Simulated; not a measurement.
# S4Tl2Co4, a composed functional +U: a self-consistent calculation at fixed positions

Program: an electronic-structure code (development build), plane waves with its own PAW datasets. The cell is strained, with displaced atoms. It was generated, and needn't be a real material.

## Input

Lengths are in Å, energies in eV and positions fractional. Keys for the starting density, mixing and convergence are left out.

```yaml
crystal:
  lattice:
    - [-0.001127, 7.516664, -0.171511]
    - [3.761087, -0.000564, -0.020596]
    - [1.915927, 2.02738, -6.559752]
  atoms:
    - { symbol: S, position: [0.177995, 0.331129, 0.298783] }
    - { symbol: S, position: [0.650562, 0.335148, 0.29123] }
    - { symbol: S, position: [0.332996, 0.640799, 0.688554] }
    - { symbol: S, position: [0.836618, 0.631727, 0.710649] }
    - { symbol: Tl, position: [0.022598, 0.96891, 0.020876] }
    - { symbol: Tl, position: [0.505862, 0.969676, 0.983157] }
    - { symbol: Co, position: [0.396862, 0.285231, 0.500409] }
    - { symbol: Co, position: [0.870822, 0.278102, 0.47912] }
    - { symbol: Co, position: [0.129513, 0.80879, 0.483247] }
    - { symbol: Co, position: [0.616161, 0.75962, 0.505407] }
kpoints:
  mp_grid: { grid: [3, 5, 3], shift: [0.0, 0.5, 0.5] }
magnetization:
  spin_polarized: false
scf:
  occupations: { method: gaussian, width: 0.048 }
  lower_state_search: "off"
hamiltonian:
  pseudopotentials: { kind: paw }
  xc: { exchange: { rpbe: 0.86, slater: 0.14 }, correlation: vwn5 }
  hubbard:
    projectors: all-electron-ortho-atomic
    sites: [{ species: Co, l: d, u_eff: 4.53 }]
basis:
  ecutwfc: 420
```

## Result

- Free energy: -47232.3922 eV per cell, -4723.2392 eV per atom (its zero depends on the PAW datasets)
- Energy extrapolated to zero smearing: -47232.3889 eV per cell
- Valence electrons: 118
- k-points at the start of the run: 23
- Spin: not polarised

Electrons near each atom are the smooth valence density's integral over a sphere (radii in Å: S 1.32, Tl 1.40, Co 1.39). The spheres may overlap, only waves up to 11 Å⁻¹ are summed, and the values aren't ionic charges.

| Atom | Electrons |
|---|---|
| S 1 | 5.66 |
| S 2 | 5.67 |
| S 3 | 5.67 |
| S 4 | 5.39 |
| Tl 5 | 11.20 |
| Tl 6 | 11.20 |
| Co 7 | 17.38 |
| Co 8 | 16.76 |
| Co 9 | 17.10 |
| Co 10 | 17.10 |

Eigenvalues of the Hubbard occupation matrices (for one spin):

- Co 7 3d: 0.62 0.78 0.81 0.91 0.93
- Co 8 3d: 0.45 0.74 0.89 0.95 0.96
- Co 9 3d: 0.57 0.75 0.81 0.94 0.95
- Co 10 3d: 0.56 0.75 0.86 0.91 0.95

Long-wave Fourier components of the smooth valence density, as the integral over the cell of the density times exp(-iG·r), in electrons:

| h k l | d, Å | Re | Im |
|---|---|---|---|
| 1 0 0 | 7.130 | -3.46 | -0.71 |
| 0 0 1 | 6.501 | -47.0 | -3.54 |
| 1 0 1 | 5.809 | 2.22 | -5.66 |
| 1 0 -1 | 4.187 | 3.49 | 3.04 |
| 2 0 1 | 3.653 | 3.23 | -2.65 |
| 0 1 1 | 3.623 | 6.56 | 2.21 |
| 0 1 0 | 3.602 | 8.56 | 2.01 |
| 2 0 0 | 3.565 | 13.3 | -3.23 |
| 1 0 2 | 3.392 | -3.27 | 1.19 |
| 1 1 1 | 3.347 | -5.21 | -2.71 |
| 1 -1 0 | 3.341 | 1.72 | -4.10 |
| 0 0 2 | 3.251 | 56.6 | 4.55 |
| 1 -1 -1 | 3.125 | -0.75 | 1.58 |
| 1 1 0 | 3.103 | 5.17 | -3.30 |

This state isn't known to be the ground state. Spin polarisation was switched off, and a magnetic state may lie much lower.
